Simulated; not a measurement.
# Be6S8Sn, a composed functional: a self-consistent calculation at fixed positions

Program: an electronic-structure code (development build), plane waves with its own PAW datasets. The cell is a known structure type with other elements put in, then strained and with its atoms displaced. It was generated, and needn't be a real material.

## Input

Lengths are in Å, energies in eV and positions fractional. Keys for the starting density, mixing and convergence are left out.

```yaml
crystal:
  lattice:
    - [5.984383, -0.021442, 0.028762]
    - [0.020334, 6.203795, -0.042533]
    - [0.070388, 0.000132, 6.153171]
  atoms:
    - { symbol: Be, position: [0.236038, 0.572116, 0.398736] }
    - { symbol: Be, position: [0.430176, 0.222992, 0.556391] }
    - { symbol: Be, position: [0.556358, 0.428509, 0.216161] }
    - { symbol: Be, position: [0.776263, 0.475655, 0.576057] }
    - { symbol: Be, position: [0.555007, 0.807451, 0.418728] }
    - { symbol: Be, position: [0.442098, 0.570761, 0.779845] }
    - { symbol: S, position: [0.731266, 0.104886, 0.377274] }
    - { symbol: S, position: [0.370817, 0.743082, 0.113106] }
    - { symbol: S, position: [0.161352, 0.397914, 0.743403] }
    - { symbol: S, position: [0.277109, 0.893366, 0.608361] }
    - { symbol: S, position: [0.62326, 0.257757, 0.89481] }
    - { symbol: S, position: [0.841941, 0.62215, 0.239986] }
    - { symbol: Sn, position: [0.012452, 0.006874, 0.007932] }
    - { symbol: S, position: [0.244536, 0.233576, 0.250973] }
    - { symbol: S, position: [0.734459, 0.764142, 0.775673] }
kpoints:
  mp_grid: { grid: [3, 3, 3], shift: [0.0, 0.5, 0.5] }
magnetization:
  spin_polarized: false
scf:
  occupations: { method: fermi_dirac }
  lower_state_search: "off"
hamiltonian:
  pseudopotentials: { kind: paw }
  xc: { exchange: rpbe, correlation: pbe }
basis:
  ecutwfc: 420
```

## Result

- Free energy: -13841.2751 eV per cell, -922.7517 eV per atom (its zero depends on the PAW datasets)
- Energy extrapolated to zero smearing: -13841.1742 eV per cell
- Valence electrons: 74
- k-points at the start of the run: 14
- Spin: not polarised

Electrons near each atom are the smooth valence density's integral over a sphere (radii in Å: Be 1.31, S 1.32, Sn 1.40). The spheres may overlap, only waves up to 11 Å⁻¹ are summed, and the values aren't ionic charges.

| Atom | Electrons |
|---|---|
| Be 1 | 1.86 |
| Be 2 | 2.11 |
| Be 3 | 2.14 |
| Be 4 | 1.74 |
| Be 5 | 2.25 |
| Be 6 | 2.29 |
| S 7 | 5.34 |
| S 8 | 5.40 |
| S 9 | 5.38 |
| S 10 | 5.37 |
| S 11 | 5.28 |
| S 12 | 5.36 |
| Sn 13 | 12.06 |
| S 14 | 5.44 |
| S 15 | 5.38 |

Long-wave Fourier components of the smooth valence density, as its integral over the cell times exp(-iG·r), in electrons:

| h k l | d, Å | Re | Im |
|---|---|---|---|
| 0 1 0 | 6.204 | 8.13 | 0.35 |
| 0 0 1 | 6.153 | 8.56 | -1.56 |
| 1 0 0 | 5.984 | 3.50 | -1.23 |
| 0 1 -1 | 4.383 | 6.64 | 1.24 |
| 0 1 1 | 4.354 | 5.07 | -1.15 |
| 1 0 1 | 4.325 | 8.08 | -0.48 |
| 1 -1 0 | 4.307 | 8.86 | 0.23 |
| 1 1 0 | 4.306 | 5.48 | -1.23 |
| 1 0 -1 | 4.255 | 7.32 | 1.46 |
| 1 -1 1 | 3.556 | 9.26 | -1.02 |
| 1 1 1 | 3.540 | 9.70 | -1.50 |
| 1 1 -1 | 3.517 | 11.9 | -0.15 |
| 1 -1 -1 | 3.502 | 11.2 | -0.17 |
| 0 2 0 | 3.102 | 0.11 | -0.97 |

This state isn't known to be the ground state.
